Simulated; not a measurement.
# Ba2W2P2F2, PBE: a self-consistent calculation at fixed positions

Program: an electronic-structure code (development build), plane waves with its own PAW datasets. The cell is a known structure type with other elements put in, at an estimated volume. It was generated, and needn't be a real material.

## Input

Lengths are in Å, energies in eV and positions fractional. Keys for the starting density, mixing and convergence are left out.

```yaml
crystal:
  lattice:
    - [4.163607, 0.0, 0.0]
    - [0.0, 4.163607, 0.0]
    - [0.0, 0.0, 9.468381]
  atoms:
    - { symbol: Ba, position: [0.25, 0.25, 0.33343] }
    - { symbol: Ba, position: [0.75, 0.75, 0.66657] }
    - { symbol: W, position: [0.25, 0.75, 0.0] }
    - { symbol: W, position: [0.75, 0.25, 0.0] }
    - { symbol: P, position: [0.75, 0.75, 0.1444] }
    - { symbol: P, position: [0.25, 0.25, 0.8556] }
    - { symbol: F, position: [0.25, 0.75, 0.5] }
    - { symbol: F, position: [0.75, 0.25, 0.5] }
kpoints:
  mp_grid: { grid: [4, 4, 2], shift: [0.5, 0.5, 0.5] }
magnetization:
  spin_polarized: false
scf:
  occupations: { method: fermi_dirac, width: 0.1078 }
  lower_state_search: "off"
hamiltonian:
  pseudopotentials: { kind: paw }
  xc: pbe
basis:
  ecutwfc: 420
```

## Result

- Free energy: -35804.7183 eV per cell, -4475.5898 eV per atom (its zero depends on the PAW datasets)
- Energy extrapolated to zero smearing: -35804.6003 eV per cell
- Valence electrons: 72
- k-points at the start of the run: 3
- Spin: not polarised

Electrons near each atom are the smooth valence density's integral over a sphere (radii in Å: Ba 1.40, W 1.40, P 1.39, F 0.96). The spheres may overlap, only waves up to 11 Å⁻¹ are summed, and the values aren't ionic charges.

| Atom | Electrons |
|---|---|
| Ba 1 | 7.40 |
| Ba 2 | 7.40 |
| W 3 | 12.51 |
| W 4 | 12.51 |
| P 5 | 4.90 |
| P 6 | 4.90 |
| F 7 | 6.72 |
| F 8 | 6.72 |

Long-wave Fourier components of the smooth valence density, as its integral over the cell times exp(-iG·r), in electrons:

| h k l | d, Å | Re | Im |
|---|---|---|---|
| 0 0 1 | 9.468 | 9.14 | 0.00 |
| 0 0 2 | 4.734 | 26.1 | 0.00 |
| 0 1 1 | 3.811 | -4.28 | 0.00 |
| 0 1 -1 | 3.811 | 4.28 | 0.00 |
| 1 0 1 | 3.811 | -4.28 | 0.00 |
| 1 0 -1 | 3.811 | 4.28 | 0.00 |
| 0 0 3 | 3.156 | 7.85 | 0.00 |
| 0 1 2 | 3.127 | 10.2 | 0.00 |
| 0 1 -2 | 3.127 | -10.2 | 0.00 |
| 1 0 2 | 3.127 | 10.2 | 0.00 |
| 1 0 -2 | 3.127 | -10.2 | 0.00 |
| 1 1 0 | 2.944 | 15.1 | 0.00 |
| 1 -1 0 | 2.944 | -15.1 | 0.00 |
| 1 1 1 | 2.811 | 4.05 | 0.00 |

This state isn't known to be the ground state.
